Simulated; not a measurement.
# Ba2Sb2Li2, PBE: a self-consistent calculation at fixed positions

Program: an electronic-structure code (development build), plane waves with its own PAW datasets. The cell is strained, with displaced atoms. It was generated, and needn't be a real material.

## Input

Lengths are in Å, energies in eV and positions fractional. Keys for the starting density, mixing and convergence are left out.

```yaml
crystal:
  lattice:
    - [4.764047, -0.014225, -0.011802]
    - [-2.394343, 4.204141, -0.011745]
    - [-0.021719, -0.037496, 8.793794]
  atoms:
    - { symbol: Ba, position: [0.00846, 0.994848, 0.000286] }
    - { symbol: Ba, position: [0.016183, 0.012145, 0.498244] }
    - { symbol: Sb, position: [0.678805, 0.328107, 0.251728] }
    - { symbol: Sb, position: [0.335908, 0.673038, 0.740831] }
    - { symbol: Li, position: [0.332219, 0.663122, 0.255008] }
    - { symbol: Li, position: [0.676977, 0.322948, 0.742276] }
kpoints:
  mp_grid: { grid: [4, 4, 2], shift: [0.5, 0.0, 0.0] }
magnetization:
  spin_polarized: false
scf:
  occupations: { method: fermi_dirac, width: 0.0512 }
  lower_state_search: "off"
hamiltonian:
  pseudopotentials: { kind: paw }
  xc: pbe
basis:
  ecutwfc: 420
```

## Result

- Free energy: -25283.0314 eV per cell, -4213.8386 eV per atom (its zero depends on the PAW datasets)
- Energy extrapolated to zero smearing: -25283.0313 eV per cell
- Valence electrons: 56
- k-points at the start of the run: 16
- Spin: not polarised

Electrons near each atom are the smooth valence density's integral over a sphere (radii in Å: Ba 1.40, Sb 1.40, Li 1.40). The spheres may overlap, only waves up to 11 Å⁻¹ are summed, and the values aren't ionic charges.

| Atom | Electrons |
|---|---|
| Ba 1 | 7.37 |
| Ba 2 | 7.39 |
| Sb 3 | 13.25 |
| Sb 4 | 13.24 |
| Li 5 | 2.72 |
| Li 6 | 2.72 |

Long-wave Fourier components of the smooth valence density, as the integral over the cell of the density times exp(-iG·r), in electrons:

| h k l | d, Å | Re | Im |
|---|---|---|---|
| 0 0 1 | 8.793 | -1.19 | -0.13 |
| 0 0 2 | 4.397 | -16.1 | -1.06 |
| 0 1 0 | 4.197 | -1.77 | -0.29 |
| 1 -1 0 | 4.154 | -4.09 | 0.10 |
| 1 0 0 | 4.133 | -1.90 | -0.28 |
| 0 1 -1 | 3.800 | 15.7 | -0.06 |
| 0 1 1 | 3.775 | -14.7 | 0.29 |
| 1 -1 -1 | 3.756 | 14.6 | -1.14 |
| 1 -1 1 | 3.756 | -13.7 | -0.25 |
| 1 0 -1 | 3.752 | -14.5 | 1.43 |
| 1 0 1 | 3.728 | 15.3 | -0.19 |
| 0 1 -2 | 3.049 | 16.4 | -0.54 |
| 1 0 -2 | 3.024 | 17.9 | -1.55 |
| 0 1 2 | 3.023 | 17.9 | 0.43 |

This state isn't known to be the ground state.
